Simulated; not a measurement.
# KH, HSE06: a self-consistent calculation at fixed positions

Program: an electronic-structure code (development build), plane waves with its own PAW datasets. The cell matches entry 9008653 of the Crystallography Open Database, at 1.047 times its volume per atom.

## Input

Lengths are in Å, energies in eV and positions fractional. Keys for the starting density, mixing and convergence are left out.

```yaml
crystal:
  lattice:
    - [0.0, 2.893768, 2.893768]
    - [2.893768, 0.0, 2.893768]
    - [2.893768, 2.893768, 0.0]
  atoms:
    - { symbol: K, position: [0.0, 0.0, 0.0] }
    - { symbol: H, position: [0.5, 0.5, 0.5] }
kpoints:
  mp_grid: { grid: [3, 3, 3], shift: [0, 0, 0] }
magnetization:
  spin_polarized: false
scf:
  occupations: { method: gaussian, width: 0.0134 }
hamiltonian:
  pseudopotentials: { kind: paw }
  xc: hse06
basis:
  ecutwfc: 420
```

## Result

The hybrid ran on the mesh above. Its free energy and density were then corrected to a 5×5×5 mesh, by adding the change that a PBE run showed between the two meshes.

- Free energy: -1554.9940 eV per cell, -777.4970 eV per atom (its zero depends on the PAW datasets)
- Valence electrons: 10
- k-points at the start of the run: 4
- Spin: not polarised

Electrons near each atom are the smooth valence density's integral over a sphere (radii in Å: K 1.40, H 0.66). The spheres may overlap, only waves up to 11 Å⁻¹ are summed, and the values aren't ionic charges.

| Atom | Electrons |
|---|---|
| K 1 | 7.82 |
| H 2 | 0.60 |

Long-wave Fourier components of the smooth valence density, as its integral over the cell times exp(-iG·r), in electrons:

| h k l | d, Å | Re | Im |
|---|---|---|---|
| 0 0 1 | 3.341 | 4.60 | 0.00 |
| 0 1 0 | 3.341 | 4.60 | 0.00 |
| 1 0 0 | 3.341 | 4.60 | 0.00 |
| 1 1 1 | 3.341 | 4.60 | 0.00 |
| 0 1 1 | 2.894 | 5.73 | 0.00 |
| 1 0 1 | 2.894 | 5.73 | 0.00 |
| 1 1 0 | 2.894 | 5.73 | 0.00 |
| 0 1 -1 | 2.046 | 3.53 | 0.00 |
| 1 0 -1 | 2.046 | 3.53 | 0.00 |
| 1 1 2 | 2.046 | 3.53 | 0.00 |
| 1 2 1 | 2.046 | 3.53 | 0.00 |
| 1 -1 0 | 2.046 | 3.53 | 0.00 |
| 2 1 1 | 2.046 | 3.53 | 0.00 |
| 0 1 2 | 1.745 | 1.87 | 0.00 |

This state isn't known to be the ground state.
